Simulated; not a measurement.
# O6Mn7N, PBE +U: a self-consistent calculation at fixed positions

Program: an electronic-structure code (development build), plane waves with its own PAW datasets. The cell is a known structure type with other elements put in, at an estimated volume. It was generated, and needn't be a real material.

## Input

Lengths are in Å, energies in eV and positions fractional. Keys for the starting density, mixing and convergence are left out.

```yaml
crystal:
  lattice:
    - [0.0, 4.50033377, 4.50033377]
    - [4.50033377, 0.0, 4.50033377]
    - [4.50033377, 4.50033377, 0.0]
  atoms:
    - { symbol: O, position: [0.25, 0.25, 0.25], spin: 0.0 }
    - { symbol: Mn, position: [0.5, 0.0, 0.0], spin: 4.5 }
    - { symbol: Mn, position: [0.5, 0.0, 0.5], spin: 4.5 }
    - { symbol: Mn, position: [0.0, 0.5, 0.5], spin: 4.5 }
    - { symbol: Mn, position: [0.0, 0.5, 0.0], spin: 4.5 }
    - { symbol: Mn, position: [0.5, 0.5, 0.0], spin: -4.5 }
    - { symbol: Mn, position: [0.0, 0.0, 0.5], spin: -4.5 }
    - { symbol: O, position: [0.75, 0.75, 0.75], spin: 0.0 }
    - { symbol: Mn, position: [0.5, 0.5, 0.5], spin: -4.5 }
    - { symbol: O, position: [0.125, 0.125, 0.125], spin: 0.0 }
    - { symbol: O, position: [0.625, 0.125, 0.125], spin: 0.0 }
    - { symbol: O, position: [0.125, 0.125, 0.625], spin: 0.0 }
    - { symbol: O, position: [0.125, 0.625, 0.125], spin: 0.0 }
    - { symbol: "N", position: [0.0, 0.0, 0.0], spin: 0.0 }
kpoints:
  mp_grid: { grid: [4, 4, 4], shift: [0.0, 0.0, 0.0] }
magnetization:
  spin_polarized: true
scf:
  occupations: { method: fermi_dirac }
hamiltonian:
  pseudopotentials: { kind: paw }
  xc: pbe
  hubbard:
    projectors: all-electron-ortho-atomic
    sites: [{ species: Mn, l: d, u: 4.6, j: 0.87 }]
basis:
  ecutwfc: 420
```

## Result

- Free energy: -31056.2844 eV per cell, -2218.3060 eV per atom (its zero depends on the PAW datasets)
- Energy extrapolated to zero smearing: -31056.2279 eV per cell
- Valence electrons: 146
- k-points at the start of the run: 13
- Spin: collinear
- Total spin moment of the cell: about 3.7 μB

Electrons near each atom are the smooth valence density's integral over a sphere (radii in Å: O 0.95, Mn 1.40, N 1.02). The spheres may overlap, only waves up to 11 Å⁻¹ are summed, and the values aren't ionic charges. The spin moments are the program's own, from other spheres that don't overlap.

| Atom | Electrons | Spin moment, μB |
|---|---|---|
| O 1 | 5.68 | -0.06 |
| Mn 2 | 14.42 | 3.75 |
| Mn 3 | 14.42 | 3.75 |
| Mn 4 | 14.42 | 3.75 |
| Mn 5 | 14.42 | 3.75 |
| Mn 6 | 14.42 | -3.77 |
| Mn 7 | 14.42 | -3.77 |
| O 8 | 5.61 | 0.00 |
| Mn 9 | 13.74 | -4.93 |
| O 10 | 5.69 | -0.01 |
| O 11 | 5.69 | -0.01 |
| O 12 | 5.69 | -0.01 |
| O 13 | 5.69 | -0.01 |
| N 14 | 4.26 | 0.16 |

Long-wave Fourier components of the smooth valence density, as its integral over the cell times exp(-iG·r), in electrons:

| h k l | d, Å | Re | Im |
|---|---|---|---|
| 0 0 1 | 5.197 | -0.92 | -7.70 |
| 0 1 0 | 5.197 | -0.92 | -7.70 |
| 1 0 0 | 5.197 | -0.92 | -7.70 |
| 1 1 1 | 5.197 | -0.92 | 7.70 |
| 0 1 1 | 4.500 | -18.8 | 0.00 |
| 1 0 1 | 4.500 | -18.8 | 0.00 |
| 1 1 0 | 4.500 | -18.8 | 0.00 |
| 0 1 -1 | 3.182 | 1.78 | 0.00 |
| 1 0 -1 | 3.182 | 1.78 | 0.00 |
| 1 1 2 | 3.182 | 1.78 | 0.00 |
| 1 2 1 | 3.182 | 1.78 | 0.00 |
| 1 -1 0 | 3.182 | 1.78 | 0.00 |
| 2 1 1 | 3.182 | 1.78 | 0.00 |
| 0 1 2 | 2.714 | -12.5 | -5.89 |

This state isn't known to be the ground state.
